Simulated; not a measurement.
# Pd4B4, a composed functional: a self-consistent calculation at fixed positions

Program: an electronic-structure code (development build), plane waves with its own PAW datasets. The cell is a known structure type with other elements put in, at an estimated volume. It was generated, and needn't be a real material.

## Input

Lengths are in Å, energies in eV and positions fractional. Keys for the starting density, mixing and convergence are left out.

```yaml
crystal:
  lattice:
    - [0.0, 3.054159, 0.0]
    - [3.054159, 0.0, 0.0]
    - [1.527079, 1.527079, -8.346066]
  atoms:
    - { symbol: Pd, position: [0.197, 0.197, 0.606] }
    - { symbol: Pd, position: [0.947, 0.447, 0.106] }
    - { symbol: Pd, position: [0.553, 0.053, 0.894] }
    - { symbol: Pd, position: [0.803, 0.803, 0.394] }
    - { symbol: B, position: [0.352, 0.352, 0.296] }
    - { symbol: B, position: [0.102, 0.602, 0.796] }
    - { symbol: B, position: [0.398, 0.898, 0.204] }
    - { symbol: B, position: [0.648, 0.648, 0.704] }
kpoints:
  mp_grid: { grid: [6, 6, 2], shift: [0.0, 0.0, 0.5] }
magnetization:
  spin_polarized: false
scf:
  occupations: { method: fermi_dirac, width: 0.0217 }
  lower_state_search: "off"
hamiltonian:
  pseudopotentials: { kind: paw }
  xc:
    exchange: { pbe: { weight: 1.0, kappa: 0.697, mu: 0.1881 } }
    correlation: lyp
basis:
  ecutwfc: 420
```

## Result

- Free energy: -28392.2396 eV per cell, -3549.0300 eV per atom (its zero depends on the PAW datasets)
- Energy extrapolated to zero smearing: -28392.2379 eV per cell
- Valence electrons: 84
- k-points at the start of the run: 21
- Spin: not polarised

Electrons near each atom are the smooth valence density's integral over a sphere (radii in Å: Pd 1.40, B 1.15). The spheres may overlap, only waves up to 11 Å⁻¹ are summed, and the values aren't ionic charges.

| Atom | Electrons |
|---|---|
| Pd 1 | 17.75 |
| Pd 2 | 17.75 |
| Pd 3 | 17.75 |
| Pd 4 | 17.75 |
| B 5 | 3.37 |
| B 6 | 3.37 |
| B 7 | 3.37 |
| B 8 | 3.37 |

Long-wave Fourier components of the smooth valence density, as its integral over the cell times exp(-iG·r), in electrons:

| h k l | d, Å | Re | Im |
|---|---|---|---|
| 0 0 2 | 4.173 | 6.70 | 0.00 |
| 0 1 0 | 3.004 | 5.95 | -5.95 |
| 0 1 1 | 3.004 | 5.95 | 5.95 |
| 1 0 0 | 3.004 | 5.95 | 5.95 |
| 1 0 1 | 3.004 | 5.95 | -5.95 |
| 0 1 2 | 2.677 | -15.6 | 15.6 |
| 0 1 -1 | 2.677 | -15.6 | -15.6 |
| 1 0 2 | 2.677 | -15.6 | -15.6 |
| 1 0 -1 | 2.677 | -15.6 | 15.6 |
| 0 1 -2 | 2.253 | 17.6 | -17.6 |
| 1 0 -2 | 2.253 | 17.6 | 17.6 |
| 0 1 3 | 2.253 | 17.6 | 17.6 |
| 1 0 3 | 2.253 | 17.6 | -17.6 |
| 1 -1 1 | 2.091 | -25.4 | 0.00 |

This state isn't known to be the ground state.
